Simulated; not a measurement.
# Ag2N2Mn6, r2SCAN: a self-consistent calculation at fixed positions

Program: an electronic-structure code (development build), plane waves with its own PAW datasets. The cell is strained, with displaced atoms. It was generated, and needn't be a real material.

## Input

Lengths are in Å, energies in eV and positions fractional. Keys for the starting density, mixing and convergence are left out.

```yaml
crystal:
  lattice:
    - [3.88482, 0.10516, -3.820209]
    - [0.040315, 4.114743, -0.064845]
    - [4.01731, -0.02453, 3.9527]
  atoms:
    - { symbol: Ag, position: [0.012978, 0.96194, 0.000885] }
    - { symbol: Ag, position: [0.49624, 0.010918, 0.481302] }
    - { symbol: "N", position: [0.008898, 0.494675, 0.494196] }
    - { symbol: "N", position: [0.513304, 0.47427, 0.981746] }
    - { symbol: Mn, position: [0.258907, 0.519208, 0.774788] }
    - { symbol: Mn, position: [0.7569, 0.488195, 0.237196] }
    - { symbol: Mn, position: [0.970132, 0.969702, 0.538149] }
    - { symbol: Mn, position: [0.498972, 0.018255, 0.970338] }
    - { symbol: Mn, position: [0.221527, 0.442162, 0.260887] }
    - { symbol: Mn, position: [0.77267, 0.508622, 0.711491] }
kpoints:
  mp_grid: { grid: [4, 5, 3], shift: [0.0, 0.5, 0.0] }
magnetization:
  spin_polarized: false
scf:
  occupations: { method: gaussian, width: 0.0597 }
  lower_state_search: "off"
hamiltonian:
  pseudopotentials: { kind: paw }
  xc: r2scan
basis:
  ecutwfc: 500
```

## Result

- Free energy: -39394.4100 eV per cell, -3939.4410 eV per atom (its zero depends on the PAW datasets)
- Energy extrapolated to zero smearing: -39394.3916 eV per cell
- Valence electrons: 138
- k-points at the start of the run: 31
- Spin: not polarised

Electrons near each atom are the smooth valence density's integral over a sphere (radii in Å: Ag 1.40, N 1.02, Mn 1.40). The spheres may overlap, only waves up to 11 Å⁻¹ are summed, and the values aren't ionic charges.

| Atom | Electrons |
|---|---|
| Ag 1 | 18.29 |
| Ag 2 | 18.23 |
| N 3 | 5.28 |
| N 4 | 5.07 |
| Mn 5 | 14.96 |
| Mn 6 | 14.72 |
| Mn 7 | 14.72 |
| Mn 8 | 14.70 |
| Mn 9 | 15.04 |
| Mn 10 | 15.19 |

Long-wave Fourier components of the smooth valence density, as the integral over the cell of the density times exp(-iG·r), in electrons:

| h k l | d, Å | Re | Im |
|---|---|---|---|
| 0 0 1 | 5.635 | -0.72 | 3.46 |
| 1 0 0 | 5.445 | 3.80 | 0.84 |
| 0 1 0 | 4.112 | -1.79 | -0.42 |
| 1 0 1 | 3.949 | -2.08 | -5.55 |
| 1 0 -1 | 3.883 | -1.82 | -5.48 |
| 1 1 0 | 3.342 | -6.51 | 6.87 |
| 0 1 -1 | 3.336 | 7.77 | -1.79 |
| 0 1 1 | 3.308 | -6.13 | 3.05 |
| 1 -1 0 | 3.224 | -1.60 | -7.42 |
| 1 1 1 | 2.878 | 10.0 | 8.52 |
| 1 1 -1 | 2.871 | 15.4 | -5.47 |
| 1 -1 1 | 2.819 | 9.83 | -2.21 |
| 0 0 2 | 2.817 | 9.98 | 0.85 |
| 1 -1 -1 | 2.778 | 9.84 | -2.61 |

This state isn't known to be the ground state. Spin polarisation was switched off, and a magnetic state may lie much lower.
